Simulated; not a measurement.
# Zn2AgAu, PBE: a self-consistent calculation at fixed positions

Program: an electronic-structure code (development build), plane waves with its own PAW datasets. The cell matches entry 2310025 of the Crystallography Open Database, at 0.999 times its volume per atom.

## Input

Lengths are in Å, energies in eV and positions fractional. Keys for the starting density, mixing and convergence are left out.

```yaml
crystal:
  lattice:
    - [0.0, 3.147046, 3.147046]
    - [3.147046, 0.0, 3.147046]
    - [3.147046, 3.147046, 0.0]
  atoms:
    - { symbol: Zn, position: [0.25, 0.25, 0.25] }
    - { symbol: Zn, position: [0.75, 0.75, 0.75] }
    - { symbol: Ag, position: [0.0, 0.0, 0.0] }
    - { symbol: Au, position: [0.5, 0.5, 0.5] }
kpoints:
  mp_grid: { grid: [5, 5, 5], shift: [0.0, 0.0, 0.0] }
magnetization:
  spin_polarized: false
scf:
  occupations: { method: fermi_dirac }
  lower_state_search: "off"
hamiltonian:
  pseudopotentials: { kind: paw }
  xc: pbe
basis:
  ecutwfc: 420
```

## Result

- Free energy: -27378.5636 eV per cell, -6844.6409 eV per atom (its zero depends on the PAW datasets)
- Energy extrapolated to zero smearing: -27378.5445 eV per cell
- Valence electrons: 62
- k-points at the start of the run: 10
- Spin: not polarised

Electrons near each atom are the smooth valence density's integral over a sphere (radii in Å: Zn 1.40, Ag 1.40, Au 1.40). The spheres may overlap, only waves up to 11 Å⁻¹ are summed, and the values aren't ionic charges.

| Atom | Electrons |
|---|---|
| Zn 1 | 11.40 |
| Zn 2 | 11.40 |
| Ag 3 | 18.17 |
| Au 4 | 17.93 |

Long-wave Fourier components of the smooth valence density, as its integral over the cell times exp(-iG·r), in electrons:

| h k l | d, Å | Re | Im |
|---|---|---|---|
| 0 1 0 | 3.634 | 0.69 | 0.00 |
| 1 0 0 | 3.634 | 0.69 | 0.00 |
| 0 0 1 | 3.634 | 0.69 | 0.00 |
| 1 1 1 | 3.634 | 0.69 | 0.00 |
| 1 1 0 | 3.147 | 7.96 | 0.00 |
| 0 1 1 | 3.147 | 7.96 | 0.00 |
| 1 0 1 | 3.147 | 7.96 | 0.00 |
| 0 1 -1 | 2.225 | 31.7 | 0.00 |
| 1 0 -1 | 2.225 | 31.7 | 0.00 |
| 1 2 1 | 2.225 | 31.7 | 0.00 |
| 1 -1 0 | 2.225 | 31.7 | 0.00 |
| 2 1 1 | 2.225 | 31.7 | 0.00 |
| 1 1 2 | 2.225 | 31.7 | 0.00 |
| 1 2 0 | 1.898 | 1.35 | 0.00 |

This state isn't known to be the ground state.
